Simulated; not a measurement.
# Ba2Ti2O6, r2SCAN: a self-consistent calculation at fixed positions

Program: an electronic-structure code (development build), plane waves with its own PAW datasets. The cell matches entry 1542140 of the Crystallography Open Database, at 1.031 times its volume per atom.

## Input

Lengths are in Å, energies in eV and positions fractional. Keys for the starting density, mixing and convergence are left out.

```yaml
crystal:
  lattice:
    - [4.03740509, 0.0, 4.03740509]
    - [0.0, 4.03740509, 0.0]
    - [4.03740509, 0.0, -4.03740509]
  atoms:
    - { symbol: Ba, position: [0.0, 0.0, 0.0] }
    - { symbol: Ba, position: [0.5, 0.0, 0.5] }
    - { symbol: Ti, position: [0.0, 0.5, 0.5] }
    - { symbol: Ti, position: [0.5, 0.5, 0.0] }
    - { symbol: O, position: [0.25, 0.5, 0.75] }
    - { symbol: O, position: [0.75, 0.5, 0.25] }
    - { symbol: O, position: [0.0, 0.0, 0.5] }
    - { symbol: O, position: [0.5, 0.0, 0.0] }
    - { symbol: O, position: [0.25, 0.5, 0.25] }
    - { symbol: O, position: [0.75, 0.5, 0.75] }
kpoints:
  mp_grid: { grid: [3, 5, 3], shift: [0.5, 0.0, 0.5] }
magnetization:
  spin_polarized: false
scf:
  occupations: { method: fermi_dirac }
hamiltonian:
  pseudopotentials: { kind: paw }
  xc: r2scan
basis:
  ecutwfc: 500
```

## Result

- Free energy: -20367.5169 eV per cell, -2036.7517 eV per atom (its zero depends on the PAW datasets)
- Energy extrapolated to zero smearing: -20367.5169 eV per cell
- Valence electrons: 80
- k-points at the start of the run: 9
- Spin: not polarised

Electrons near each atom are the smooth valence density's integral over a sphere (radii in Å: Ba 1.40, Ti 1.40, O 0.95). The spheres may overlap, only waves up to 11 Å⁻¹ are summed, and the values aren't ionic charges.

| Atom | Electrons |
|---|---|
| Ba 1 | 7.43 |
| Ba 2 | 7.43 |
| Ti 3 | 11.49 |
| Ti 4 | 11.49 |
| O 5 | 5.72 |
| O 6 | 5.72 |
| O 7 | 5.72 |
| O 8 | 5.72 |
| O 9 | 5.72 |
| O 10 | 5.72 |

Long-wave Fourier components of the smooth valence density, as its integral over the cell times exp(-iG·r), in electrons:

| h k l | d, Å | Re | Im |
|---|---|---|---|
| 0 1 0 | 4.037 | -17.0 | 0.00 |
| 1 0 1 | 4.037 | -17.0 | 0.00 |
| 1 0 -1 | 4.037 | -17.0 | 0.00 |
| 0 0 2 | 2.855 | 11.1 | 0.00 |
| 1 1 1 | 2.855 | 11.1 | 0.00 |
| 1 1 -1 | 2.855 | 11.1 | 0.00 |
| 1 -1 1 | 2.855 | 11.1 | 0.00 |
| 1 -1 -1 | 2.855 | 11.1 | 0.00 |
| 2 0 0 | 2.855 | 11.1 | 0.00 |
| 0 1 2 | 2.331 | 14.4 | 0.00 |
| 0 1 -2 | 2.331 | 14.4 | 0.00 |
| 2 1 0 | 2.331 | 14.4 | 0.00 |
| 2 -1 0 | 2.331 | 14.4 | 0.00 |
| 0 2 0 | 2.019 | 30.1 | 0.00 |

This state isn't known to be the ground state.
